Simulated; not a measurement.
# HPd, revPBE: a self-consistent calculation at fixed positions

Program: an electronic-structure code (development build), plane waves with its own PAW datasets. The cell is a crystal's, with a point defect. It was generated, and needn't be a real material.

## Input

Lengths are in Å, energies in eV and positions fractional. Keys for the starting density, mixing and convergence are left out.

```yaml
crystal:
  lattice:
    - [0.049887, 2.050636, 2.097359]
    - [2.058578, 0.041653, 2.105593]
    - [2.049236, 2.049528, 0.050995]
  atoms:
    - { symbol: H, position: [0.003047, 0.020116, 0.989894] }
    - { symbol: Pd, position: [0.501239, 0.483292, 0.477785] }
kpoints:
  mp_grid: { grid: [8, 8, 8], shift: [0.0, 0.0, 0.5] }
magnetization:
  spin_polarized: false
scf:
  occupations: { method: gaussian, width: 0.0105 }
  lower_state_search: "off"
hamiltonian:
  pseudopotentials: { kind: paw }
  xc: revpbe
basis:
  ecutwfc: 420
```

## Result

- Free energy: -6994.3119 eV per cell, -3497.1559 eV per atom (its zero depends on the PAW datasets)
- Energy extrapolated to zero smearing: -6994.3118 eV per cell
- Valence electrons: 19
- k-points at the start of the run: 256
- Spin: not polarised

Electrons near each atom are the smooth valence density's integral over a sphere (radii in Å: H 0.66, Pd 1.40). The spheres may overlap, only waves up to 11 Å⁻¹ are summed, and the values aren't ionic charges.

| Atom | Electrons |
|---|---|
| H 1 | 0.62 |
| Pd 2 | 17.44 |

Long-wave Fourier components of the smooth valence density, as the integral over the cell of the density times exp(-iG·r), in electrons:

| h k l | d, Å | Re | Im |
|---|---|---|---|
| 1 1 1 | 2.415 | -8.73 | -2.28 |
| 0 1 0 | 2.350 | -8.67 | -1.04 |
| 1 0 0 | 2.338 | -8.67 | 0.06 |
| 0 0 1 | 2.337 | -8.57 | -1.25 |
| 1 1 0 | 2.075 | 8.18 | 0.70 |
| 1 0 1 | 2.029 | 7.89 | 1.01 |
| 0 1 1 | 2.028 | 7.73 | 1.81 |
| 1 2 1 | 1.472 | 4.00 | 1.30 |
| 2 1 1 | 1.466 | 4.09 | 0.88 |
| 1 1 2 | 1.448 | 3.79 | 1.41 |
| 0 1 -1 | 1.436 | 3.96 | -0.17 |
| 1 0 -1 | 1.430 | 3.88 | -0.56 |
| 1 -1 0 | 1.420 | 3.83 | -0.39 |
| 2 2 1 | 1.266 | -2.25 | -0.86 |

This state isn't known to be the ground state.
